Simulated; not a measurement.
# Zr6Al2, a composed functional: a self-consistent calculation at fixed positions

Program: an electronic-structure code (development build), plane waves with its own PAW datasets. The cell is a crystal's, with a point defect. It was generated, and needn't be a real material.

## Input

Lengths are in Å, energies in eV and positions fractional. Keys for the starting density, mixing and convergence are left out.

```yaml
crystal:
  lattice:
    - [8.170967, 0.006075, -0.002453]
    - [-4.080222, 7.059495, 0.01263]
    - [-0.001041, 0.005586, 3.472309]
  atoms:
    - { symbol: Zr, position: [0.220596, 0.959148, 0.495299] }
    - { symbol: Zr, position: [0.759583, 0.809144, 0.459867] }
    - { symbol: Zr, position: [0.997938, 0.199278, 0.502403] }
    - { symbol: Al, position: [0.350661, 0.682699, 0.571817] }
    - { symbol: Al, position: [0.667718, 0.321978, 0.578729] }
    - { symbol: Zr, position: [0.585517, 0.00063, 0.970784] }
    - { symbol: Zr, position: [0.351692, 0.386032, 0.037596] }
    - { symbol: Zr, position: [0.021524, 0.629858, 0.975906] }
kpoints:
  mp_grid: { grid: [3, 3, 5], shift: [0.5, 0.5, 0.5] }
magnetization:
  spin_polarized: false
scf:
  occupations: { method: fermi_dirac }
  lower_state_search: "off"
hamiltonian:
  pseudopotentials: { kind: paw }
  xc: { exchange: pbe, correlation: pbe }
basis:
  ecutwfc: 420
```

## Result

- Free energy: -26176.7025 eV per cell, -3272.0878 eV per atom (its zero depends on the PAW datasets)
- Energy extrapolated to zero smearing: -26176.4953 eV per cell
- Valence electrons: 78
- k-points at the start of the run: 23
- Spin: not polarised

Electrons near each atom are the smooth valence density's integral over a sphere (radii in Å: Zr 1.40, Al 1.40). The spheres may overlap, only waves up to 11 Å⁻¹ are summed, and the values aren't ionic charges.

| Atom | Electrons |
|---|---|
| Zr 1 | 9.99 |
| Zr 2 | 9.95 |
| Zr 3 | 9.98 |
| Al 4 | 2.17 |
| Al 5 | 1.91 |
| Zr 6 | 10.02 |
| Zr 7 | 9.87 |
| Zr 8 | 9.93 |

Long-wave Fourier components of the smooth valence density, as its integral over the cell times exp(-iG·r), in electrons:

| h k l | d, Å | Re | Im |
|---|---|---|---|
| 1 0 0 | 7.077 | 5.62 | -4.02 |
| 1 -1 0 | 7.068 | 2.94 | 3.83 |
| 0 1 0 | 7.062 | 10.6 | 3.21 |
| 2 -1 0 | 4.085 | -11.2 | -4.25 |
| 1 1 0 | 4.082 | -10.7 | 6.94 |
| 1 -2 0 | 4.077 | -14.7 | 6.70 |
| 2 0 0 | 3.539 | 0.81 | -2.91 |
| 2 -2 0 | 3.534 | 3.37 | 12.9 |
| 0 2 0 | 3.531 | 1.67 | 3.99 |
| 0 0 1 | 3.472 | -1.83 | -0.21 |
| 0 1 1 | 3.120 | -12.2 | -0.25 |
| 1 -1 -1 | 3.119 | -11.1 | 3.79 |
| 1 0 1 | 3.119 | -10.0 | -2.08 |
| 1 0 -1 | 3.116 | -9.42 | -2.93 |

This state isn't known to be the ground state.
